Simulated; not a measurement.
# Nd3Au3In3, a composed functional: a self-consistent calculation at fixed positions

Program: an electronic-structure code (development build), plane waves with its own PAW datasets. The cell is a crystal's, with a point defect. It was generated, and needn't be a real material.

## Input

Lengths are in Å, energies in eV and positions fractional. Keys for the starting density, mixing and convergence are left out.

```yaml
crystal:
  lattice:
    - [4.104174, 6.899751, 0.012611]
    - [-3.776841, 6.710766, 0.025518]
    - [-0.006896, 0.011761, 4.182184]
  atoms:
    - { symbol: Nd, position: [0.999302, 0.98094, 0.534177] }
    - { symbol: Au, position: [0.356792, 0.354174, 0.991569] }
    - { symbol: Au, position: [0.662917, 0.670683, 0.000324] }
    - { symbol: In, position: [0.250288, 0.761471, 0.01637] }
    - { symbol: In, position: [0.716265, 0.032679, 0.985423] }
    - { symbol: In, position: [0.026397, 0.226956, 0.012622] }
    - { symbol: Nd, position: [0.596116, 0.401756, 0.511891] }
    - { symbol: Nd, position: [0.436164, 0.000214, 0.483515] }
    - { symbol: Au, position: [0.997418, 0.576367, 0.488488] }
kpoints:
  mp_grid: { grid: [3, 3, 4], shift: [0.5, 0.5, 0.0] }
magnetization:
  spin_polarized: false
scf:
  occupations: { method: fermi_dirac }
  lower_state_search: "off"
hamiltonian:
  pseudopotentials: { kind: paw }
  xc: { exchange: { pbe: 0.74, rpbe: 0.26 }, correlation: pbe }
basis:
  ecutwfc: 420
```

## Result

- Free energy: -78256.9671 eV per cell, -8695.2186 eV per atom (its zero depends on the PAW datasets)
- Energy extrapolated to zero smearing: -78256.0788 eV per cell
- Valence electrons: 138
- k-points at the start of the run: 19
- Spin: not polarised

Electrons near each atom are the smooth valence density's integral over a sphere (radii in Å: Nd 1.40, Au 1.40, In 1.40). The spheres may overlap, only waves up to 11 Å⁻¹ are summed, and the values aren't ionic charges.

| Atom | Electrons |
|---|---|
| Nd 1 | 11.86 |
| Au 2 | 17.89 |
| Au 3 | 17.81 |
| In 4 | 11.64 |
| In 5 | 11.68 |
| In 6 | 11.51 |
| Nd 7 | 11.55 |
| Nd 8 | 11.52 |
| Au 9 | 17.64 |

Long-wave Fourier components of the smooth valence density, as the integral over the cell of the density times exp(-iG·r), in electrons:

| h k l | d, Å | Re | Im |
|---|---|---|---|
| 1 0 0 | 6.961 | -2.18 | 1.52 |
| 1 1 0 | 6.799 | -4.38 | 5.75 |
| 0 1 0 | 6.677 | -6.31 | 1.80 |
| 0 0 1 | 4.182 | 16.2 | 0.54 |
| 2 1 0 | 4.013 | 10.4 | -7.63 |
| 1 -1 0 | 3.937 | 9.34 | -2.20 |
| 1 2 0 | 3.849 | 22.9 | -6.76 |
| 1 0 -1 | 3.585 | -14.2 | -2.03 |
| 1 0 1 | 3.585 | -17.9 | -2.56 |
| 1 1 1 | 3.571 | -0.29 | -0.38 |
| 0 1 1 | 3.554 | 0.12 | -1.59 |
| 1 1 -1 | 3.553 | 4.44 | -6.13 |
| 0 1 -1 | 3.535 | -2.99 | -4.46 |
| 2 0 0 | 3.480 | 11.9 | -6.36 |

This state isn't known to be the ground state. Spin polarisation was switched off, and a magnetic state may lie much lower.
